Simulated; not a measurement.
# Yb4O8Na4, a composed functional: a self-consistent calculation at fixed positions

Program: an electronic-structure code (development build), plane waves with its own PAW datasets. The cell is a known structure type with other elements put in, at an estimated volume. It was generated, and needn't be a real material.

## Input

Lengths are in Å, energies in eV and positions fractional. Keys for the starting density, mixing and convergence are left out.

```yaml
crystal:
  lattice:
    - [-0.070032, 6.433574, 3.236988]
    - [4.790226, 0.0, 3.236988]
    - [4.930289, 0.0, -3.236988]
  atoms:
    - { symbol: Yb, position: [0.634, 0.683, 0.067] }
    - { symbol: Yb, position: [0.366, 0.317, 0.933] }
    - { symbol: O, position: [0.114, 0.177, 0.035] }
    - { symbol: O, position: [0.114, 0.709, 0.579] }
    - { symbol: O, position: [0.886, 0.823, 0.965] }
    - { symbol: O, position: [0.886, 0.291, 0.421] }
    - { symbol: Na, position: [0.144, 0.428, 0.322] }
    - { symbol: Na, position: [0.856, 0.572, 0.678] }
    - { symbol: O, position: [0.614, 0.949, 0.255] }
    - { symbol: O, position: [0.614, 0.437, 0.859] }
    - { symbol: O, position: [0.386, 0.051, 0.745] }
    - { symbol: O, position: [0.386, 0.563, 0.141] }
    - { symbol: Yb, position: [0.114, 0.943, 0.807] }
    - { symbol: Yb, position: [0.886, 0.057, 0.193] }
    - { symbol: Na, position: [0.622, 0.189, 0.561] }
    - { symbol: Na, position: [0.378, 0.811, 0.439] }
kpoints:
  mp_grid: { grid: [3, 4, 4], shift: [0.0, 0.0, 0.0] }
magnetization:
  spin_polarized: false
scf:
  occupations: { method: tetrahedron }
  lower_state_search: "off"
hamiltonian:
  pseudopotentials: { kind: paw }
  xc: { exchange: { rpbe: 0.11, slater: 0.89 }, correlation: pbe }
basis:
  ecutwfc: 420
```

## Result

- Free energy: -64313.5099 eV per cell, -4019.5944 eV per atom (its zero depends on the PAW datasets)
- Valence electrons: 180
- k-points at the start of the run: 26
- Spin: not polarised

Electrons near each atom are the smooth valence density's integral over a sphere (radii in Å: Yb 1.40, O 0.95, Na 1.40). The spheres may overlap, only waves up to 11 Å⁻¹ are summed, and the values aren't ionic charges.

| Atom | Electrons |
|---|---|
| Yb 1 | 22.44 |
| Yb 2 | 22.44 |
| O 3 | 5.62 |
| O 4 | 5.62 |
| O 5 | 5.62 |
| O 6 | 5.62 |
| Na 7 | 8.53 |
| Na 8 | 8.53 |
| O 9 | 5.64 |
| O 10 | 5.64 |
| O 11 | 5.64 |
| O 12 | 5.64 |
| Yb 13 | 22.37 |
| Yb 14 | 22.37 |
| Na 15 | 8.50 |
| Na 16 | 8.50 |

Long-wave Fourier components of the smooth valence density, as the integral over the cell of the density times exp(-iG·r), in electrons:

| h k l | d, Å | Re | Im |
|---|---|---|---|
| 1 0 0 | 6.434 | 2.17 | 0.00 |
| 0 0 1 | 5.013 | 37.8 | 0.00 |
| 1 0 -1 | 5.013 | -37.8 | 0.00 |
| 0 1 0 | 4.928 | 15.6 | 0.00 |
| 1 1 0 | 4.928 | 15.6 | 0.00 |
| 1 1 1 | 3.877 | -2.15 | 0.00 |
| 1 -1 -1 | 3.877 | 2.15 | 0.00 |
| 1 0 1 | 3.369 | 11.5 | 0.00 |
| 2 0 -1 | 3.369 | -11.5 | 0.00 |
| 1 -1 0 | 3.343 | 34.2 | 0.00 |
| 2 1 0 | 3.343 | 34.2 | 0.00 |
| 2 0 0 | 3.217 | 3.36 | 0.00 |
| 0 1 -1 | 2.892 | -0.90 | 0.00 |
| 2 1 -1 | 2.892 | 0.90 | 0.00 |

This state isn't known to be the ground state.
